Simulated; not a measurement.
# ThAs, a composed functional: a self-consistent calculation at fixed positions

Program: an electronic-structure code (development build), plane waves with its own PAW datasets. The cell is a known structure type with other elements put in, at an estimated volume. It was generated, and needn't be a real material.

## Input

Lengths are in Å, energies in eV and positions fractional. Keys for the starting density, mixing and convergence are left out.

```yaml
crystal:
  lattice:
    - [0.0, 2.988145, 2.988145]
    - [2.988145, 0.0, 2.988145]
    - [2.988145, 2.988145, 0.0]
  atoms:
    - { symbol: Th, position: [0.5, 0.5, 0.5] }
    - { symbol: As, position: [0.0, 0.0, 0.0] }
kpoints:
  mp_grid: { grid: [3, 3, 3], shift: [0, 0, 0] }
magnetization:
  spin_polarized: false
scf:
  occupations: { method: fermi_dirac }
hamiltonian:
  pseudopotentials: { kind: paw }
  xc:
    exchange: pbe
    correlation: pbe
    exx: { coeff: 0.436, omega: 0.331 }
basis:
  ecutwfc: 420
```

## Result

The hybrid ran on the mesh above. Its free energy and density were then corrected to a 5×5×5 mesh, by adding the change that a PBE run showed between the two meshes.

- Free energy: -18099.2844 eV per cell, -9049.6422 eV per atom (its zero depends on the PAW datasets)
- Valence electrons: 27
- k-points at the start of the run: 4
- Spin: not polarised

Electrons near each atom are the smooth valence density's integral over a sphere (radii in Å: Th 1.40, As 1.40). The spheres may overlap, only waves up to 11 Å⁻¹ are summed, and the values aren't ionic charges.

| Atom | Electrons |
|---|---|
| Th 1 | 8.44 |
| As 2 | 14.39 |

Long-wave Fourier components of the smooth valence density, as its integral over the cell times exp(-iG·r), in electrons:

| h k l | d, Å | Re | Im |
|---|---|---|---|
| 0 0 1 | 3.450 | 6.22 | 0.00 |
| 0 1 0 | 3.450 | 6.22 | 0.00 |
| 1 0 0 | 3.450 | 6.22 | 0.00 |
| 1 1 1 | 3.450 | 6.22 | 0.00 |
| 0 1 1 | 2.988 | 13.7 | 0.00 |
| 1 0 1 | 2.988 | 13.7 | 0.00 |
| 1 1 0 | 2.988 | 13.7 | 0.00 |
| 0 1 -1 | 2.113 | 8.84 | 0.00 |
| 1 0 -1 | 2.113 | 8.84 | 0.00 |
| 1 1 2 | 2.113 | 8.84 | 0.00 |
| 1 2 1 | 2.113 | 8.84 | 0.00 |
| 1 -1 0 | 2.113 | 8.84 | 0.00 |
| 2 1 1 | 2.113 | 8.84 | 0.00 |
| 1 1 -1 | 1.802 | 5.80 | 0.00 |

This state isn't known to be the ground state.
